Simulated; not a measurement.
# S4Li2Nb2, a composed functional: a self-consistent calculation at fixed positions

Program: an electronic-structure code (development build), plane waves with its own PAW datasets. The cell is strained, with displaced atoms. It was generated, and needn't be a real material.

## Input

Lengths are in Å, energies in eV and positions fractional. Keys for the starting density, mixing and convergence are left out.

```yaml
crystal:
  lattice:
    - [1.736638, 3.019424, 0.012032]
    - [-1.675183, 2.983942, 0.009681]
    - [0.009104, 0.048549, 13.418238]
  atoms:
    - { symbol: S, position: [0.269007, 0.374997, 0.119096] }
    - { symbol: S, position: [0.691302, 0.655685, 0.630061] }
    - { symbol: S, position: [0.367089, 0.326239, 0.381866] }
    - { symbol: S, position: [0.619563, 0.703202, 0.864515] }
    - { symbol: Li, position: [0.916287, 0.000136, 0.008877] }
    - { symbol: Li, position: [0.986033, 0.98165, 0.499474] }
    - { symbol: Nb, position: [0.008824, 0.046501, 0.245087] }
    - { symbol: Nb, position: [0.019211, 0.959909, 0.747058] }
kpoints:
  mp_grid: { grid: [4, 4, 1], shift: [0, 0, 0] }
magnetization:
  spin_polarized: false
scf:
  occupations: { method: fermi_dirac }
hamiltonian:
  pseudopotentials: { kind: paw }
  xc: { exchange: pbesol, correlation: pbesol, exx: { coeff: 0.163 } }
basis:
  ecutwfc: 420
```

## Result

The hybrid ran on the mesh above. Its free energy and density were then corrected to a 6×6×2 mesh, by adding the change that a PBEsol run showed between the two meshes.

- Free energy: -12985.3186 eV per cell, -1623.1648 eV per atom (its zero depends on the PAW datasets)
- Valence electrons: 56
- k-points at the start of the run: 10
- Spin: not polarised

Electrons near each atom are the smooth valence density's integral over a sphere (radii in Å: S 1.32, Li 1.40, Nb 1.40). The spheres may overlap, only waves up to 11 Å⁻¹ are summed, and the values aren't ionic charges.

| Atom | Electrons |
|---|---|
| S 1 | 5.44 |
| S 2 | 5.47 |
| S 3 | 5.32 |
| S 4 | 5.46 |
| Li 5 | 2.79 |
| Li 6 | 2.78 |
| Nb 7 | 11.09 |
| Nb 8 | 11.33 |

Long-wave Fourier components of the smooth valence density, as the integral over the cell of the density times exp(-iG·r), in electrons:

| h k l | d, Å | Re | Im |
|---|---|---|---|
| 0 0 1 | 13.418 | -0.03 | 0.59 |
| 0 0 2 | 6.709 | -17.3 | -1.39 |
| 0 0 3 | 4.473 | -0.69 | -2.02 |
| 0 0 4 | 3.354 | 6.44 | 0.73 |
| 1 1 0 | 3.001 | 11.1 | -0.10 |
| 1 0 0 | 2.992 | 11.8 | -0.34 |
| 0 1 0 | 2.940 | 11.1 | 0.51 |
| 1 1 1 | 2.933 | 2.70 | 0.17 |
| 1 1 -1 | 2.924 | -3.45 | 0.04 |
| 1 0 1 | 2.924 | -5.15 | -0.99 |
| 1 0 -1 | 2.918 | 5.64 | 0.61 |
| 0 1 1 | 2.873 | -9.07 | 0.59 |
| 0 1 -1 | 2.870 | 9.27 | -0.23 |
| 1 1 2 | 2.747 | -8.47 | 3.37 |

This state isn't known to be the ground state.
